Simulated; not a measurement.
# SnTl2Rb6, PBE: a self-consistent calculation at fixed positions

Program: an electronic-structure code (development build), plane waves with its own PAW datasets. The cell is a known structure type with other elements put in, at an estimated volume. It was generated, and needn't be a real material.

## Input

Lengths are in Å, energies in eV and positions fractional. Keys for the starting density, mixing and convergence are left out.

```yaml
crystal:
  lattice:
    - [0.0, 5.688205, 5.688205]
    - [5.688205, 0.0, 5.688205]
    - [5.688205, 5.688205, 0.0]
  atoms:
    - { symbol: Sn, position: [0.0, 0.0, 0.0] }
    - { symbol: Tl, position: [0.25, 0.25, 0.25] }
    - { symbol: Tl, position: [0.75, 0.75, 0.75] }
    - { symbol: Rb, position: [0.76, 0.24, 0.24] }
    - { symbol: Rb, position: [0.24, 0.76, 0.24] }
    - { symbol: Rb, position: [0.24, 0.76, 0.76] }
    - { symbol: Rb, position: [0.76, 0.24, 0.76] }
    - { symbol: Rb, position: [0.24, 0.24, 0.76] }
    - { symbol: Rb, position: [0.76, 0.76, 0.24] }
kpoints:
  mp_grid: { grid: [3, 3, 3], shift: [0.0, 0.0, 0.0] }
magnetization:
  spin_polarized: false
scf:
  occupations: { method: fermi_dirac, width: 0.0221 }
  lower_state_search: "off"
hamiltonian:
  pseudopotentials: { kind: paw }
  xc: pbe
basis:
  ecutwfc: 420
```

## Result

- Free energy: -48508.5084 eV per cell, -5389.8343 eV per atom (its zero depends on the PAW datasets)
- Energy extrapolated to zero smearing: -48508.4931 eV per cell
- Valence electrons: 94
- k-points at the start of the run: 4
- Spin: not polarised

Electrons near each atom are the smooth valence density's integral over a sphere (radii in Å: Sn 1.40, Tl 1.40, Rb 1.40). The spheres may overlap, only waves up to 11 Å⁻¹ are summed, and the values aren't ionic charges.

| Atom | Electrons |
|---|---|
| Sn 1 | 12.75 |
| Tl 2 | 11.22 |
| Tl 3 | 11.22 |
| Rb 4 | 7.56 |
| Rb 5 | 7.56 |
| Rb 6 | 7.56 |
| Rb 7 | 7.56 |
| Rb 8 | 7.56 |
| Rb 9 | 7.56 |

Long-wave Fourier components of the smooth valence density, as its integral over the cell times exp(-iG·r), in electrons:

| h k l | d, Å | Re | Im |
|---|---|---|---|
| 0 0 1 | 6.568 | 15.3 | 0.00 |
| 0 1 0 | 6.568 | 15.3 | 0.00 |
| 1 0 0 | 6.568 | 15.3 | 0.00 |
| 1 1 1 | 6.568 | 15.3 | 0.00 |
| 0 1 1 | 5.688 | 4.41 | 0.00 |
| 1 0 1 | 5.688 | 4.41 | 0.00 |
| 1 1 0 | 5.688 | 4.41 | 0.00 |
| 0 1 -1 | 4.022 | 17.1 | 0.00 |
| 1 0 -1 | 4.022 | 17.1 | 0.00 |
| 1 1 2 | 4.022 | 17.1 | 0.00 |
| 1 2 1 | 4.022 | 17.1 | 0.00 |
| 1 -1 0 | 4.022 | 17.1 | 0.00 |
| 2 1 1 | 4.022 | 17.1 | 0.00 |
| 0 1 2 | 3.430 | 8.58 | 0.00 |

This state isn't known to be the ground state.
